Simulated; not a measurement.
# MoI2O2, r2SCAN: a self-consistent calculation at fixed positions

Program: an electronic-structure code (development build), plane waves with its own PAW datasets. The cell is a known structure type with other elements put in, at an estimated volume. It was generated, and needn't be a real material.

## Input

Lengths are in Å, energies in eV and positions fractional. Keys for the starting density, mixing and convergence are left out.

```yaml
crystal:
  lattice:
    - [0.0, 3.85174166, 0.0]
    - [3.6973716, 0.0, 0.0]
    - [1.8486858, 1.92587083, -8.20096742]
  atoms:
    - { symbol: Mo, position: [0.0, 0.0, 0.0] }
    - { symbol: I, position: [0.16072, 0.16072, 0.67856] }
    - { symbol: I, position: [0.83928, 0.83928, 0.32144] }
    - { symbol: O, position: [0.5, 0.0, 0.0] }
    - { symbol: O, position: [0.0, 0.5, 0.0] }
kpoints:
  mp_grid: { grid: [5, 5, 3], shift: [0.5, 0.0, 0.5] }
magnetization:
  spin_polarized: false
scf:
  occupations: { method: fermi_dirac }
  lower_state_search: "off"
hamiltonian:
  pseudopotentials: { kind: paw }
  xc: r2scan
basis:
  ecutwfc: 500
```

## Result

- Free energy: -21161.5190 eV per cell, -4232.3038 eV per atom (its zero depends on the PAW datasets)
- Energy extrapolated to zero smearing: -21161.5041 eV per cell
- Valence electrons: 60
- k-points at the start of the run: 38
- Spin: not polarised

Electrons near each atom are the smooth valence density's integral over a sphere (radii in Å: Mo 1.40, I 1.40, O 0.95). The spheres may overlap, only waves up to 11 Å⁻¹ are summed, and the values aren't ionic charges.

| Atom | Electrons |
|---|---|
| Mo 1 | 13.52 |
| I 2 | 15.09 |
| I 3 | 15.09 |
| O 4 | 5.74 |
| O 5 | 5.84 |

Long-wave Fourier components of the smooth valence density, as its integral over the cell times exp(-iG·r), in electrons:

| h k l | d, Å | Re | Im |
|---|---|---|---|
| 0 0 1 | 8.201 | 10.6 | 0.00 |
| 0 0 2 | 4.101 | 4.21 | 0.00 |
| 1 0 0 | 3.750 | 21.7 | 0.00 |
| 1 0 1 | 3.750 | 21.7 | 0.00 |
| 0 1 0 | 3.607 | 21.2 | 0.00 |
| 0 1 1 | 3.607 | 21.2 | 0.00 |
| 1 0 2 | 3.149 | -13.0 | 0.00 |
| 1 0 -1 | 3.149 | -13.0 | 0.00 |
| 0 1 2 | 3.063 | -12.8 | 0.00 |
| 0 1 -1 | 3.063 | -12.8 | 0.00 |
| 0 0 3 | 2.734 | 33.2 | 0.00 |
| 1 1 1 | 2.667 | 16.5 | 0.00 |
| 1 -1 0 | 2.667 | 16.5 | 0.00 |
| 1 1 0 | 2.537 | -9.03 | 0.00 |

This state isn't known to be the ground state.
